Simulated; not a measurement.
# Ta2Se4, RPBE: a self-consistent calculation at fixed positions

Program: an electronic-structure code (development build), plane waves with its own PAW datasets. The cell is a known structure type with other elements put in, then strained and with its atoms displaced. It was generated, and needn't be a real material.

## Input

Lengths are in Å, energies in eV and positions fractional. Keys for the starting density, mixing and convergence are left out.

```yaml
crystal:
  lattice:
    - [3.557784, -0.012519, -0.017957]
    - [-1.789733, 2.926636, 0.082634]
    - [-0.065547, 0.310458, 13.004234]
  atoms:
    - { symbol: Ta, position: [0.994549, 0.000182, 0.248916] }
    - { symbol: Ta, position: [0.031655, 0.015358, 0.756894] }
    - { symbol: Se, position: [0.328739, 0.644453, 0.122037] }
    - { symbol: Se, position: [0.63352, 0.307885, 0.624714] }
    - { symbol: Se, position: [0.321396, 0.667146, 0.376023] }
    - { symbol: Se, position: [0.663406, 0.310471, 0.878446] }
kpoints:
  mp_grid: { grid: [6, 6, 2], shift: [0.0, 0.0, 0.5] }
magnetization:
  spin_polarized: false
scf:
  occupations: { method: fermi_dirac }
  lower_state_search: "off"
hamiltonian:
  pseudopotentials: { kind: paw }
  xc: rpbe
basis:
  ecutwfc: 420
```

## Result

- Free energy: -41794.4776 eV per cell, -6965.7463 eV per atom (its zero depends on the PAW datasets)
- Energy extrapolated to zero smearing: -41794.4037 eV per cell
- Valence electrons: 90
- k-points at the start of the run: 36
- Spin: not polarised

Electrons near each atom are the smooth valence density's integral over a sphere (radii in Å: Ta 1.40, Se 1.40). The spheres may overlap, only waves up to 11 Å⁻¹ are summed, and the values aren't ionic charges.

| Atom | Electrons |
|---|---|
| Ta 1 | 11.26 |
| Ta 2 | 11.26 |
| Se 3 | 15.19 |
| Se 4 | 15.12 |
| Se 5 | 15.16 |
| Se 6 | 15.24 |

Long-wave Fourier components of the smooth valence density, as its integral over the cell times exp(-iG·r), in electrons:

| h k l | d, Å | Re | Im |
|---|---|---|---|
| 0 0 1 | 12.992 | 0.97 | 0.00 |
| 0 0 2 | 6.496 | -20.5 | 0.79 |
| 0 0 3 | 4.331 | -0.43 | 0.02 |
| 0 0 4 | 3.248 | -31.5 | -0.68 |
| 1 -1 0 | 3.047 | -9.06 | 0.13 |
| 1 0 0 | 3.028 | -9.90 | -3.08 |
| 1 -1 -1 | 2.989 | -26.6 | 2.07 |
| 1 0 1 | 2.961 | -23.0 | -1.23 |
| 1 -1 1 | 2.944 | 27.0 | 0.61 |
| 1 0 -1 | 2.938 | 24.9 | 3.25 |
| 0 1 0 | 2.918 | -7.08 | -2.85 |
| 0 1 1 | 2.877 | 25.8 | 2.17 |
| 0 1 -1 | 2.817 | -27.0 | -3.43 |
| 1 -1 -2 | 2.795 | -12.4 | 3.26 |

This state isn't known to be the ground state.
